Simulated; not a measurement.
# Cu4S4, r2SCAN +U: a self-consistent calculation at fixed positions

Program: an electronic-structure code (development build), plane waves with its own PAW datasets. The cell is a known structure type with other elements put in, at an estimated volume. It was generated, and needn't be a real material.

## Input

Lengths are in Å, energies in eV and positions fractional. Keys for the starting density, mixing and convergence are left out.

```yaml
crystal:
  lattice:
    - [3.24816571, 5.62597742, 0.0]
    - [-1.62408286, 2.81298871, 0.0]
    - [0.0, 0.0, 6.32022517]
  atoms:
    - { symbol: Cu, position: [0.0, 0.0, 0.0] }
    - { symbol: Cu, position: [0.5, 0.0, 0.0] }
    - { symbol: Cu, position: [0.0, 0.0, 0.5] }
    - { symbol: Cu, position: [0.5, 0.0, 0.5] }
    - { symbol: S, position: [0.16665, 0.3334, 0.25] }
    - { symbol: S, position: [0.66665, 0.3334, 0.25] }
    - { symbol: S, position: [0.3333, 0.6667, 0.75] }
    - { symbol: S, position: [0.8333, 0.6667, 0.75] }
kpoints:
  mp_grid: { grid: [3, 6, 3], shift: [0.5, 0.0, 0.0] }
magnetization:
  spin_polarized: false
scf:
  occupations: { method: fermi_dirac }
hamiltonian:
  pseudopotentials: { kind: paw }
  xc: r2scan
  hubbard:
    projectors: all-electron-ortho-atomic
    sites: [{ species: Cu, l: d, u_eff: 2.3 }]
basis:
  ecutwfc: 500
```

## Result

- Free energy: -30146.8724 eV per cell, -3768.3590 eV per atom (its zero depends on the PAW datasets)
- Energy extrapolated to zero smearing: -30146.7798 eV per cell
- Valence electrons: 100
- k-points at the start of the run: 20
- Spin: not polarised

Electrons near each atom are the smooth valence density's integral over a sphere (radii in Å: Cu 1.40, S 1.32). The spheres may overlap, only waves up to 11 Å⁻¹ are summed, and the values aren't ionic charges.

| Atom | Electrons |
|---|---|
| Cu 1 | 18.63 |
| Cu 2 | 18.63 |
| Cu 3 | 18.63 |
| Cu 4 | 18.63 |
| S 5 | 5.41 |
| S 6 | 5.41 |
| S 7 | 5.41 |
| S 8 | 5.41 |

Eigenvalues of the Hubbard occupation matrices (for one spin):

- Cu 1 3d: 0.93 0.93 0.99 0.99 1.00
- Cu 2 3d: 0.93 0.93 0.99 0.99 1.00
- Cu 3 3d: 0.93 0.93 0.99 0.99 1.00
- Cu 4 3d: 0.93 0.93 0.99 0.99 1.00

Long-wave Fourier components of the smooth valence density, as its integral over the cell times exp(-iG·r), in electrons:

| h k l | d, Å | Re | Im |
|---|---|---|---|
| 0 0 2 | 3.160 | 48.2 | 0.00 |
| 0 1 0 | 2.813 | 51.9 | 0.00 |
| 2 0 0 | 2.813 | 51.9 | 0.00 |
| 2 1 0 | 2.813 | 51.9 | 0.00 |
| 0 1 1 | 2.570 | -6.55 | 0.00 |
| 0 1 -1 | 2.570 | 6.55 | 0.00 |
| 2 0 1 | 2.570 | -6.58 | 0.00 |
| 2 0 -1 | 2.570 | 6.58 | 0.00 |
| 2 1 1 | 2.570 | 6.55 | 0.00 |
| 2 1 -1 | 2.570 | -6.55 | 0.00 |
| 0 1 2 | 2.101 | 49.4 | 0.00 |
| 0 1 -2 | 2.101 | 49.4 | 0.00 |
| 2 0 2 | 2.101 | 49.4 | 0.00 |
| 2 0 -2 | 2.101 | 49.4 | 0.00 |

This state isn't known to be the ground state.
